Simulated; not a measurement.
# I4Te4, PBE: a self-consistent calculation at fixed positions

Program: an electronic-structure code (development build), plane waves with its own PAW datasets. The cell matches entry 1527659 of the Crystallography Open Database, at 1.030 times its volume per atom.

## Input

Lengths are in Å, energies in eV and positions fractional. Keys for the starting density, mixing and convergence are left out.

```yaml
crystal:
  lattice:
    - [0.0, 4.223842, 0.0]
    - [7.768455, -2.111921, 0.0]
    - [-0.292225, 2.111921, -9.538217]
  atoms:
    - { symbol: I, position: [0.65374, 0.12497, 0.81749] }
    - { symbol: I, position: [0.34626, 0.87503, 0.18251] }
    - { symbol: Te, position: [0.92917, 0.69017, 0.83183] }
    - { symbol: Te, position: [0.07083, 0.30983, 0.16817] }
    - { symbol: I, position: [0.11073, 0.77307, 0.55161] }
    - { symbol: I, position: [0.88927, 0.22693, 0.44839] }
    - { symbol: Te, position: [0.30659, 0.42726, 0.81408] }
    - { symbol: Te, position: [0.69341, 0.57274, 0.18592] }
kpoints:
  mp_grid: { grid: [5, 3, 2], shift: [0.5, 0.5, 0.5] }
magnetization:
  spin_polarized: false
scf:
  occupations: { method: fermi_dirac }
  lower_state_search: "off"
hamiltonian:
  pseudopotentials: { kind: paw }
  xc: pbe
basis:
  ecutwfc: 420
```

## Result

- Free energy: -57971.9846 eV per cell, -7246.4981 eV per atom (its zero depends on the PAW datasets)
- Energy extrapolated to zero smearing: -57971.9827 eV per cell
- Valence electrons: 132
- k-points at the start of the run: 15
- Spin: not polarised

Electrons near each atom are the smooth valence density's integral over a sphere (radii in Å: I 1.40, Te 1.40). The spheres may overlap, only waves up to 11 Å⁻¹ are summed, and the values aren't ionic charges.

| Atom | Electrons |
|---|---|
| I 1 | 15.02 |
| I 2 | 15.02 |
| Te 3 | 13.95 |
| Te 4 | 13.95 |
| I 5 | 15.02 |
| I 6 | 15.02 |
| Te 7 | 13.92 |
| Te 8 | 13.92 |

Long-wave Fourier components of the smooth valence density, as its integral over the cell times exp(-iG·r), in electrons:

| h k l | d, Å | Re | Im |
|---|---|---|---|
| 0 0 1 | 9.538 | 9.18 | 0.00 |
| 0 1 0 | 7.765 | -10.2 | 0.00 |
| 0 1 -1 | 6.114 | -8.71 | 0.00 |
| 0 1 1 | 5.933 | -11.2 | 0.00 |
| 0 0 2 | 4.769 | -26.3 | 0.00 |
| 0 1 -2 | 4.120 | -7.49 | 0.00 |
| 0 1 2 | 4.009 | 26.9 | 0.00 |
| 1 0 0 | 3.992 | 17.4 | 0.00 |
| 1 -1 1 | 3.992 | 17.4 | 0.00 |
| 1 0 1 | 3.979 | -19.0 | 0.00 |
| 1 -1 0 | 3.979 | -19.0 | 0.00 |
| 0 2 0 | 3.882 | -25.7 | 0.00 |
| 0 2 -1 | 3.635 | 2.33 | 0.00 |
| 0 2 1 | 3.558 | 34.3 | 0.00 |

This state isn't known to be the ground state.
